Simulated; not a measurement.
# Zn2Cr4S8Se, PBE: a self-consistent calculation at fixed positions

Program: an electronic-structure code (development build), plane waves with its own PAW datasets. The cell is a crystal's, with a point defect. It was generated, and needn't be a real material.

## Input

Lengths are in Å, energies in eV and positions fractional. Keys for the starting density, mixing and convergence are left out.

```yaml
crystal:
  lattice:
    - [0.001904, 5.137778, 5.12182]
    - [5.159213, 0.000984, 5.12274]
    - [5.172595, 5.15208, -0.012398]
  atoms:
    - { symbol: Zn, position: [0.121034, 0.127389, 0.126033] }
    - { symbol: Zn, position: [0.876695, 0.869011, 0.876514] }
    - { symbol: Cr, position: [0.490374, 0.502471, 0.514792] }
    - { symbol: Cr, position: [0.99271, 0.501095, 0.500079] }
    - { symbol: Cr, position: [0.51837, 0.485438, 0.996774] }
    - { symbol: Cr, position: [0.510767, 0.99604, 0.501463] }
    - { symbol: S, position: [0.275902, 0.260047, 0.273192] }
    - { symbol: S, position: [0.293968, 0.738914, 0.73152] }
    - { symbol: S, position: [0.276204, 0.260775, 0.696575] }
    - { symbol: S, position: [0.724955, 0.297812, 0.732091] }
    - { symbol: S, position: [0.705451, 0.267378, 0.274576] }
    - { symbol: S, position: [0.733348, 0.731008, 0.736742] }
    - { symbol: S, position: [0.259109, 0.707107, 0.265049] }
    - { symbol: S, position: [0.744154, 0.721011, 0.297541] }
    - { symbol: Se, position: [0.501392, 0.08786, 0.875648] }
kpoints:
  mp_grid: { grid: [3, 3, 3], shift: [0.5, 0.0, 0.5] }
magnetization:
  spin_polarized: false
scf:
  occupations: { method: fermi_dirac }
  lower_state_search: "off"
hamiltonian:
  pseudopotentials: { kind: paw }
  xc: pbe
basis:
  ecutwfc: 420
```

## Result

- Free energy: -32834.9461 eV per cell, -2188.9964 eV per atom (its zero depends on the PAW datasets)
- Energy extrapolated to zero smearing: -32834.4966 eV per cell
- Valence electrons: 144
- k-points at the start of the run: 14
- Spin: not polarised

Electrons near each atom are the smooth valence density's integral over a sphere (radii in Å: Zn 1.40, Cr 1.40, S 1.32, Se 1.40). The spheres may overlap, only waves up to 11 Å⁻¹ are summed, and the values aren't ionic charges.

| Atom | Electrons |
|---|---|
| Zn 1 | 11.23 |
| Zn 2 | 11.27 |
| Cr 3 | 13.55 |
| Cr 4 | 13.45 |
| Cr 5 | 13.39 |
| Cr 6 | 13.49 |
| S 7 | 5.38 |
| S 8 | 5.38 |
| S 9 | 5.70 |
| S 10 | 5.58 |
| S 11 | 5.39 |
| S 12 | 5.46 |
| S 13 | 5.33 |
| S 14 | 5.38 |
| Se 15 | 15.48 |

Long-wave Fourier components of the smooth valence density, as its integral over the cell times exp(-iG·r), in electrons:

| h k l | d, Å | Re | Im |
|---|---|---|---|
| 0 0 1 | 5.957 | -5.99 | 11.3 |
| 1 1 1 | 5.938 | 1.06 | -2.93 |
| 0 1 0 | 5.937 | -3.62 | -7.74 |
| 1 0 0 | 5.935 | -29.5 | 2.34 |
| 0 1 1 | 5.165 | 12.8 | 1.19 |
| 1 0 1 | 5.144 | -9.22 | -10.8 |
| 1 1 0 | 5.128 | -11.6 | 7.78 |
| 1 1 2 | 3.650 | -26.2 | -11.4 |
| 1 0 -1 | 3.643 | 11.0 | 11.4 |
| 1 -1 0 | 3.639 | 8.73 | -9.06 |
| 0 1 -1 | 3.637 | 22.4 | -11.4 |
| 1 2 1 | 3.635 | -30.7 | 1.37 |
| 2 1 1 | 3.627 | -7.43 | 4.83 |
| 0 1 2 | 3.117 | -23.9 | 9.70 |

This state isn't known to be the ground state.
